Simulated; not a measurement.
# SnSe4B2Zn, a composed functional: a self-consistent calculation at fixed positions

Program: an electronic-structure code (development build), plane waves with its own PAW datasets. The cell is a known structure type with other elements put in, at an estimated volume. It was generated, and needn't be a real material.

## Input

Lengths are in Å, energies in eV and positions fractional. Keys for the starting density, mixing and convergence are left out.

```yaml
crystal:
  lattice:
    - [0.0, 5.601904, 0.0]
    - [5.601904, 0.0, 0.0]
    - [2.800952, 2.800952, -5.582897]
  atoms:
    - { symbol: Sn, position: [0.5, 0.5, 0.0] }
    - { symbol: Se, position: [0.6301, 0.6301, 0.2572] }
    - { symbol: Se, position: [0.3699, 0.8873, 0.7428] }
    - { symbol: Se, position: [0.1127, 0.1127, 0.2572] }
    - { symbol: Se, position: [0.8873, 0.3699, 0.7428] }
    - { symbol: B, position: [0.75, 0.25, 0.5] }
    - { symbol: B, position: [0.25, 0.75, 0.5] }
    - { symbol: Zn, position: [0.0, 0.0, 0.0] }
kpoints:
  mp_grid: { grid: [4, 4, 3], shift: [0.5, 0.5, 0.5] }
magnetization:
  spin_polarized: false
scf:
  occupations: { method: fermi_dirac }
  lower_state_search: "off"
hamiltonian:
  pseudopotentials: { kind: paw }
  xc: { exchange: { pbe: 0.23, rpw86: 0.77 }, correlation: pbe }
basis:
  ecutwfc: 420
```

## Result

- Free energy: -31694.0607 eV per cell, -3961.7576 eV per atom (its zero depends on the PAW datasets)
- Energy extrapolated to zero smearing: -31693.9801 eV per cell
- Valence electrons: 96
- k-points at the start of the run: 16
- Spin: not polarised

Electrons near each atom are the smooth valence density's integral over a sphere (radii in Å: Sn 1.40, Se 1.40, B 1.15, Zn 1.40). The spheres may overlap, only waves up to 11 Å⁻¹ are summed, and the values aren't ionic charges.

| Atom | Electrons |
|---|---|
| Sn 1 | 12.49 |
| Se 2 | 15.07 |
| Se 3 | 15.07 |
| Se 4 | 15.07 |
| Se 5 | 15.07 |
| B 6 | 2.31 |
| B 7 | 2.31 |
| Zn 8 | 11.52 |

Long-wave Fourier components of the smooth valence density, as its integral over the cell times exp(-iG·r), in electrons:

| h k l | d, Å | Re | Im |
|---|---|---|---|
| 0 0 1 | 5.583 | 14.9 | 0.00 |
| 0 1 0 | 5.007 | 1.28 | 0.00 |
| 0 1 1 | 5.007 | 1.28 | 0.00 |
| 1 0 0 | 5.007 | 1.28 | 0.00 |
| 1 0 1 | 5.007 | 1.28 | 0.00 |
| 1 1 1 | 3.961 | 15.9 | 0.00 |
| 1 -1 0 | 3.961 | 15.9 | 0.00 |
| 1 1 0 | 3.231 | 20.2 | -45.4 |
| 1 -1 1 | 3.231 | 20.2 | -45.4 |
| 1 -1 -1 | 3.231 | 20.2 | 45.4 |
| 1 1 2 | 3.231 | 20.2 | 45.4 |
| 0 1 -1 | 3.100 | -1.61 | 0.00 |
| 1 0 -1 | 3.100 | -1.61 | 0.00 |
| 0 1 2 | 3.100 | -1.61 | 0.00 |

This state isn't known to be the ground state.
